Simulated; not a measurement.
# Ca2Tl6, a composed functional: a self-consistent calculation at fixed positions

Program: an electronic-structure code (development build), plane waves with its own PAW datasets. The cell is strained, with displaced atoms. It was generated, and needn't be a real material.

## Input

Lengths are in Å, energies in eV and positions fractional. Keys for the starting density, mixing and convergence are left out.

```yaml
crystal:
  lattice:
    - [4.947769, 0.1743, -4.693931]
    - [0.077895, 4.681669, -0.096405]
    - [4.777, -0.01851, 4.523161]
  atoms:
    - { symbol: Ca, position: [0.019357, 0.992841, 0.001878] }
    - { symbol: Ca, position: [0.528773, 0.038472, 0.565897] }
    - { symbol: Tl, position: [0.289139, 0.471095, 0.780684] }
    - { symbol: Tl, position: [0.755338, 0.461666, 0.235827] }
    - { symbol: Tl, position: [0.975158, 0.051941, 0.485592] }
    - { symbol: Tl, position: [0.411037, 0.904595, 0.007048] }
    - { symbol: Tl, position: [0.233499, 0.426839, 0.212871] }
    - { symbol: Tl, position: [0.740886, 0.536661, 0.708889] }
kpoints:
  mp_grid: { grid: [3, 4, 3], shift: [0.5, 0.0, 0.5] }
magnetization:
  spin_polarized: false
scf:
  occupations: { method: fermi_dirac }
  lower_state_search: "off"
hamiltonian:
  pseudopotentials: { kind: paw }
  xc: { exchange: { rpbe: 0.62, b88: 0.38 }, correlation: pbesol }
basis:
  ecutwfc: 420
```

## Result

- Free energy: -72563.0233 eV per cell, -9070.3779 eV per atom (its zero depends on the PAW datasets)
- Energy extrapolated to zero smearing: -72562.9445 eV per cell
- Valence electrons: 98
- k-points at the start of the run: 19
- Spin: not polarised

Electrons near each atom are the smooth valence density's integral over a sphere (radii in Å: Ca 1.40, Tl 1.40). The spheres may overlap, only waves up to 11 Å⁻¹ are summed, and the values aren't ionic charges.

| Atom | Electrons |
|---|---|
| Ca 1 | 8.59 |
| Ca 2 | 8.58 |
| Tl 3 | 11.50 |
| Tl 4 | 11.35 |
| Tl 5 | 11.38 |
| Tl 6 | 11.53 |
| Tl 7 | 11.44 |
| Tl 8 | 11.42 |

Long-wave Fourier components of the smooth valence density, as its integral over the cell times exp(-iG·r), in electrons:

| h k l | d, Å | Re | Im |
|---|---|---|---|
| 1 0 0 | 6.803 | -0.18 | -3.35 |
| 0 0 1 | 6.569 | 3.61 | 1.63 |
| 1 0 1 | 4.858 | -4.42 | -22.7 |
| 0 1 0 | 4.677 | -5.31 | -5.29 |
| 1 0 -1 | 4.604 | -3.26 | -6.69 |
| 1 1 0 | 3.951 | 1.90 | -8.35 |
| 0 1 -1 | 3.824 | 3.24 | 6.57 |
| 0 1 1 | 3.796 | -7.72 | 8.33 |
| 1 -1 0 | 3.764 | 5.60 | 2.11 |
| 1 1 1 | 3.424 | -2.90 | -5.74 |
| 2 0 0 | 3.402 | -7.64 | 7.38 |
| 1 1 -1 | 3.350 | 2.91 | -3.07 |
| 1 -1 1 | 3.317 | -2.12 | 2.17 |
| 0 0 2 | 3.284 | -2.89 | -9.60 |

This state isn't known to be the ground state.
